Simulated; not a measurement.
# RhCe2Ga8, PBE: a self-consistent calculation at fixed positions

Program: an electronic-structure code (development build), plane waves with its own PAW datasets. The cell is a known structure type with other elements put in, then strained and with its atoms displaced. It was generated, and needn't be a real material.

## Input

Lengths are in Å, energies in eV and positions fractional. Keys for the starting density, mixing and convergence are left out.

```yaml
crystal:
  lattice:
    - [4.332941, 0.187589, -0.00256]
    - [0.187589, 4.140116, 0.006877]
    - [-0.006719, 0.018046, 10.644829]
  atoms:
    - { symbol: Rh, position: [0.031792, 0.005437, 0.998118] }
    - { symbol: Ce, position: [0.01775, 0.992741, 0.299144] }
    - { symbol: Ce, position: [0.993073, 0.008702, 0.685824] }
    - { symbol: Ga, position: [0.487244, 0.015027, 0.494407] }
    - { symbol: Ga, position: [0.986573, 0.508943, 0.501386] }
    - { symbol: Ga, position: [0.471734, 0.008165, 0.106027] }
    - { symbol: Ga, position: [0.984144, 0.479936, 0.111085] }
    - { symbol: Ga, position: [0.512178, 0.994213, 0.881225] }
    - { symbol: Ga, position: [0.991031, 0.525357, 0.887245] }
    - { symbol: Ga, position: [0.496629, 0.476402, 0.313805] }
    - { symbol: Ga, position: [0.474365, 0.487989, 0.682584] }
kpoints:
  mp_grid: { grid: [4, 4, 2], shift: [0.5, 0.5, 0.5] }
magnetization:
  spin_polarized: false
scf:
  occupations: { method: fermi_dirac }
  lower_state_search: "off"
hamiltonian:
  pseudopotentials: { kind: paw }
  xc: pbe
basis:
  ecutwfc: 420
```

## Result

- Free energy: -49821.9521 eV per cell, -4529.2684 eV per atom (its zero depends on the PAW datasets)
- Energy extrapolated to zero smearing: -49821.8007 eV per cell
- Valence electrons: 145
- k-points at the start of the run: 16
- Spin: not polarised

Electrons near each atom are the smooth valence density's integral over a sphere (radii in Å: Rh 1.40, Ce 1.40, Ga 1.40). The spheres may overlap, only waves up to 11 Å⁻¹ are summed, and the values aren't ionic charges.

| Atom | Electrons |
|---|---|
| Rh 1 | 16.92 |
| Ce 2 | 9.58 |
| Ce 3 | 9.57 |
| Ga 4 | 12.12 |
| Ga 5 | 12.12 |
| Ga 6 | 12.47 |
| Ga 7 | 12.50 |
| Ga 8 | 12.31 |
| Ga 9 | 12.45 |
| Ga 10 | 12.09 |
| Ga 11 | 12.08 |

Long-wave Fourier components of the smooth valence density, as its integral over the cell times exp(-iG·r), in electrons:

| h k l | d, Å | Re | Im |
|---|---|---|---|
| 0 0 1 | 10.645 | 11.7 | 0.24 |
| 0 0 2 | 5.322 | 16.0 | -0.33 |
| 1 0 0 | 4.320 | 6.92 | -4.53 |
| 0 1 0 | 4.128 | 6.64 | -3.07 |
| 1 0 -1 | 4.005 | 17.6 | -1.41 |
| 1 0 1 | 4.001 | 15.4 | -1.37 |
| 0 1 1 | 3.853 | 13.9 | 1.09 |
| 0 1 -1 | 3.844 | 19.1 | 0.93 |
| 0 0 3 | 3.548 | 0.98 | 0.37 |
| 1 0 -2 | 3.357 | 18.9 | 0.56 |
| 1 0 2 | 3.352 | 14.2 | -2.39 |
| 0 1 2 | 3.267 | 13.1 | 1.60 |
| 0 1 -2 | 3.256 | 19.6 | -0.33 |
| 1 1 0 | 3.126 | -16.7 | -1.29 |

This state isn't known to be the ground state.
